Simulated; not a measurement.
# Cl6K2Ti, a composed functional: a self-consistent calculation at fixed positions

Program: an electronic-structure code (development build), plane waves with its own PAW datasets. The cell is strained, with displaced atoms. It was generated, and needn't be a real material.

## Input

Lengths are in Å, energies in eV and positions fractional. Keys for the starting density, mixing and convergence are left out.

```yaml
crystal:
  lattice:
    - [0.037018, 5.036404, 5.017757]
    - [4.799115, 0.072203, 4.982571]
    - [4.979879, 5.181983, -0.108561]
  atoms:
    - { symbol: Cl, position: [0.744402, 0.247102, 0.22505] }
    - { symbol: Cl, position: [0.246219, 0.763123, 0.229299] }
    - { symbol: Cl, position: [0.225926, 0.761947, 0.772099] }
    - { symbol: Cl, position: [0.741257, 0.24908, 0.777247] }
    - { symbol: Cl, position: [0.212923, 0.25682, 0.789589] }
    - { symbol: Cl, position: [0.783174, 0.764116, 0.252711] }
    - { symbol: K, position: [0.239943, 0.228612, 0.299272] }
    - { symbol: K, position: [0.747506, 0.7573, 0.769729] }
    - { symbol: Ti, position: [0.027796, 0.975033, 0.004907] }
kpoints:
  mp_grid: { grid: [3, 3, 3], shift: [0.0, 0.5, 0.5] }
magnetization:
  spin_polarized: false
scf:
  occupations: { method: fermi_dirac }
  lower_state_search: "off"
hamiltonian:
  pseudopotentials: { kind: paw }
  xc:
    exchange: { pbe: { weight: 1.0, kappa: 0.812, mu: 0.156 } }
    correlation: pbe
basis:
  ecutwfc: 420
```

## Result

- Free energy: -11932.7196 eV per cell, -1325.8577 eV per atom (its zero depends on the PAW datasets)
- Energy extrapolated to zero smearing: -11932.7195 eV per cell
- Valence electrons: 72
- k-points at the start of the run: 14
- Spin: not polarised

Electrons near each atom are the smooth valence density's integral over a sphere (radii in Å: Cl 1.28, K 1.40, Ti 1.40). The spheres may overlap, only waves up to 11 Å⁻¹ are summed, and the values aren't ionic charges.

| Atom | Electrons |
|---|---|
| Cl 1 | 6.21 |
| Cl 2 | 6.24 |
| Cl 3 | 6.26 |
| Cl 4 | 6.18 |
| Cl 5 | 6.21 |
| Cl 6 | 6.23 |
| K 7 | 7.78 |
| K 8 | 7.78 |
| Ti 9 | 11.16 |

Long-wave Fourier components of the smooth valence density, as its integral over the cell times exp(-iG·r), in electrons:

| h k l | d, Å | Re | Im |
|---|---|---|---|
| 0 0 1 | 5.939 | 13.7 | -0.20 |
| 1 1 1 | 5.769 | 13.8 | -0.62 |
| 1 0 0 | 5.712 | 13.2 | -1.41 |
| 0 1 0 | 5.654 | 12.5 | 1.32 |
| 1 0 1 | 5.069 | 6.66 | 0.08 |
| 1 1 0 | 5.053 | 7.24 | -0.02 |
| 0 1 1 | 4.866 | 6.68 | 0.99 |
| 0 1 -1 | 3.603 | 10.4 | 3.74 |
| 1 1 2 | 3.589 | 10.4 | -7.69 |
| 1 0 -1 | 3.556 | 11.0 | 0.36 |
| 2 1 1 | 3.554 | 11.1 | -0.23 |
| 1 2 1 | 3.456 | 11.1 | 1.10 |
| 1 -1 0 | 3.437 | 10.2 | -3.70 |
| 1 0 2 | 3.102 | 8.33 | -2.27 |

This state isn't known to be the ground state.
